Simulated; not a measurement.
# InNd3, PBE: a self-consistent calculation at fixed positions

Program: an electronic-structure code (development build), plane waves with its own PAW datasets. The cell matches entry 1538085 of the Crystallography Open Database, at 0.963 times its volume per atom.

## Input

Lengths are in Å, energies in eV and positions fractional. Keys for the starting density, mixing and convergence are left out.

```yaml
crystal:
  lattice:
    - [4.87759365, 0.0, 0.0]
    - [0.0, 4.87759365, 0.0]
    - [0.0, 0.0, 4.87759365]
  atoms:
    - { symbol: In, position: [0.0, 0.0, 0.0] }
    - { symbol: Nd, position: [0.0, 0.5, 0.5] }
    - { symbol: Nd, position: [0.5, 0.0, 0.5] }
    - { symbol: Nd, position: [0.5, 0.5, 0.0] }
kpoints:
  mp_grid: { grid: [4, 4, 4], shift: [0.5, 0.5, 0.5] }
magnetization:
  spin_polarized: true
scf:
  occupations: { method: fermi_dirac, width: 0.026 }
hamiltonian:
  pseudopotentials: { kind: paw }
  xc: pbe
basis:
  ecutwfc: 420
```

## Result

- Free energy: -27591.8330 eV per cell, -6897.9582 eV per atom (its zero depends on the PAW datasets)
- Energy extrapolated to zero smearing: -27591.8261 eV per cell
- Valence electrons: 55
- k-points at the start of the run: 32 (the crystal's symmetry wasn't imposed)
- Spin: collinear
- Total spin moment of the cell: about 11.3 μB

Electrons near each atom are the smooth valence density's integral over a sphere (radii in Å: In 1.40, Nd 1.40). The spheres may overlap, only waves up to 11 Å⁻¹ are summed, and the values aren't ionic charges. The spin moments are the program's own, from other spheres that don't overlap.

| Atom | Electrons | Spin moment, μB |
|---|---|---|
| In 1 | 11.55 | -0.10 |
| Nd 2 | 11.65 | 3.58 |
| Nd 3 | 11.65 | 3.58 |
| Nd 4 | 11.65 | 3.58 |

Long-wave Fourier components of the smooth valence density, as its integral over the cell times exp(-iG·r), in electrons:

| h k l | d, Å | Re | Im |
|---|---|---|---|
| 0 0 1 | 4.878 | 0.24 | 0.00 |
| 0 1 0 | 4.878 | 0.24 | 0.00 |
| 1 0 0 | 4.878 | 0.24 | 0.00 |
| 0 1 1 | 3.449 | 0.87 | 0.00 |
| 0 1 -1 | 3.449 | 0.87 | 0.00 |
| 1 0 1 | 3.449 | 0.87 | 0.00 |
| 1 0 -1 | 3.449 | 0.87 | 0.00 |
| 1 1 0 | 3.449 | 0.87 | 0.00 |
| 1 -1 0 | 3.449 | 0.87 | 0.00 |
| 1 1 1 | 2.816 | 25.2 | 0.00 |
| 1 1 -1 | 2.816 | 25.2 | 0.00 |
| 1 -1 1 | 2.816 | 25.2 | 0.00 |
| 1 -1 -1 | 2.816 | 25.2 | 0.00 |
| 0 0 2 | 2.439 | 20.7 | 0.00 |

This state isn't known to be the ground state. An open f shell has many self-consistent states, and a run often ends in a higher one.
